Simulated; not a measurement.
# Ir2B2Os, r2SCAN0: a self-consistent calculation at fixed positions

Program: an electronic-structure code (development build), plane waves with its own PAW datasets. The cell is a known structure type with other elements put in, at an estimated volume. It was generated, and needn't be a real material.

## Input

Lengths are in Å, energies in eV and positions fractional. Keys for the starting density, mixing and convergence are left out.

```yaml
crystal:
  lattice:
    - [0.0, 3.451646, 0.0]
    - [3.451646, 0.0, 0.0]
    - [1.725823, 1.725823, -5.002914]
  atoms:
    - { symbol: Ir, position: [0.75, 0.25, 0.5] }
    - { symbol: Ir, position: [0.25, 0.75, 0.5] }
    - { symbol: B, position: [0.375, 0.375, 0.25] }
    - { symbol: B, position: [0.625, 0.625, 0.75] }
    - { symbol: Os, position: [0.0, 0.0, 0.0] }
kpoints:
  mp_grid: { grid: [4, 4, 2], shift: [0, 0, 0] }
magnetization:
  spin_polarized: false
scf:
  occupations: { method: fermi_dirac, width: 0.0128 }
hamiltonian:
  pseudopotentials: { kind: paw }
  xc: r2scan0
basis:
  ecutwfc: 500
```

## Result

The hybrid ran on the mesh above. Its free energy and density were then corrected to a 6×6×4 mesh, by adding the change that an r2SCAN run showed between the two meshes.

- Free energy: -35591.8716 eV per cell, -7118.3743 eV per atom (its zero depends on the PAW datasets)
- Valence electrons: 56
- k-points at the start of the run: 14
- Spin: not polarised

Electrons near each atom are the smooth valence density's integral over a sphere (radii in Å: Ir 1.40, B 1.15, Os 1.40). The spheres may overlap, only waves up to 11 Å⁻¹ are summed, and the values aren't ionic charges.

| Atom | Electrons |
|---|---|
| Ir 1 | 17.03 |
| Ir 2 | 17.03 |
| B 3 | 3.08 |
| B 4 | 3.08 |
| Os 5 | 14.43 |

Long-wave Fourier components of the smooth valence density, as its integral over the cell times exp(-iG·r), in electrons:

| h k l | d, Å | Re | Im |
|---|---|---|---|
| 0 0 1 | 5.003 | -14.9 | 0.00 |
| 0 1 0 | 3.263 | 7.74 | 0.00 |
| 0 1 1 | 3.263 | 7.73 | 0.00 |
| 1 0 0 | 3.263 | 7.74 | 0.00 |
| 1 0 1 | 3.263 | 7.73 | 0.00 |
| 0 0 2 | 2.502 | 21.6 | 0.00 |
| 1 1 1 | 2.441 | -7.02 | 0.00 |
| 1 -1 0 | 2.441 | -7.02 | 0.00 |
| 0 1 2 | 2.398 | 8.17 | 0.00 |
| 0 1 -1 | 2.398 | 8.16 | 0.00 |
| 1 0 2 | 2.398 | 8.17 | 0.00 |
| 1 0 -1 | 2.398 | 8.16 | 0.00 |
| 1 1 0 | 2.194 | 19.2 | 0.00 |
| 1 1 2 | 2.194 | 19.2 | 0.00 |

This state isn't known to be the ground state.
